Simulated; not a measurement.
# Sb4Zr4Pd4, r2SCAN: a self-consistent calculation at fixed positions

Program: an electronic-structure code (development build), plane waves with its own PAW datasets. The cell is disordered. It was generated, and needn't be a real material.

## Input

Lengths are in Å, energies in eV and positions fractional. Keys for the starting density, mixing and convergence are left out.

```yaml
crystal:
  lattice:
    - [6.643312, 0.082866, 1.317985]
    - [-0.545777, 6.00331, 0.185417]
    - [-0.927195, 1.467444, 6.15788]
  atoms:
    - { symbol: Sb, position: [0.429428, 0.094233, 0.206461] }
    - { symbol: Sb, position: [0.299067, 0.366219, 0.477013] }
    - { symbol: Sb, position: [0.758851, 0.024842, 0.031936] }
    - { symbol: Sb, position: [0.790399, 0.801123, 0.740396] }
    - { symbol: Zr, position: [0.944593, 0.395082, 0.70007] }
    - { symbol: Zr, position: [0.219526, 0.470616, 0.032777] }
    - { symbol: Zr, position: [0.999539, 0.081159, 0.364977] }
    - { symbol: Zr, position: [0.304635, 0.783476, 0.597465] }
    - { symbol: Pd, position: [0.205655, 0.036722, 0.899487] }
    - { symbol: Pd, position: [0.948469, 0.674692, 0.241585] }
    - { symbol: Pd, position: [0.601676, 0.598004, 0.114201] }
    - { symbol: Pd, position: [0.652933, 0.262418, 0.458343] }
kpoints:
  mp_grid: { grid: [3, 3, 3], shift: [0.0, 0.5, 0.0] }
magnetization:
  spin_polarized: false
scf:
  occupations: { method: fermi_dirac }
  lower_state_search: "off"
hamiltonian:
  pseudopotentials: { kind: paw }
  xc: r2scan
basis:
  ecutwfc: 500
```

## Result

- Free energy: -70718.6224 eV per cell, -5893.2185 eV per atom (its zero depends on the PAW datasets)
- Energy extrapolated to zero smearing: -70718.4899 eV per cell
- Valence electrons: 180
- k-points at the start of the run: 14
- Spin: not polarised

Electrons near each atom are the smooth valence density's integral over a sphere (radii in Å: Sb 1.40, Zr 1.40, Pd 1.40). The spheres may overlap, only waves up to 11 Å⁻¹ are summed, and the values aren't ionic charges.

| Atom | Electrons |
|---|---|
| Sb 1 | 13.55 |
| Sb 2 | 13.48 |
| Sb 3 | 13.56 |
| Sb 4 | 13.35 |
| Zr 5 | 10.17 |
| Zr 6 | 10.21 |
| Zr 7 | 10.24 |
| Zr 8 | 10.10 |
| Pd 9 | 17.35 |
| Pd 10 | 17.42 |
| Pd 11 | 17.49 |
| Pd 12 | 17.53 |

Long-wave Fourier components of the smooth valence density, as its integral over the cell times exp(-iG·r), in electrons:

| h k l | d, Å | Re | Im |
|---|---|---|---|
| 1 0 0 | 6.740 | 3.95 | 4.26 |
| 0 0 1 | 6.143 | 5.00 | -19.7 |
| 0 1 0 | 5.783 | 5.92 | -5.65 |
| 0 1 1 | 4.945 | 6.79 | 26.9 |
| 1 0 1 | 4.707 | 7.04 | 12.6 |
| 1 -1 0 | 4.591 | 14.2 | -13.8 |
| 1 0 -1 | 4.390 | -6.76 | -9.43 |
| 1 1 0 | 4.212 | -9.83 | 10.1 |
| 1 -1 -1 | 4.022 | 31.9 | 6.95 |
| 1 1 1 | 3.953 | 2.87 | -10.2 |
| 0 1 -1 | 3.729 | 15.5 | 10.2 |
| 1 -1 1 | 3.408 | 2.74 | 3.05 |
| 2 0 0 | 3.370 | -20.9 | 1.70 |
| 1 1 -1 | 3.135 | -26.2 | -12.4 |

This state isn't known to be the ground state.
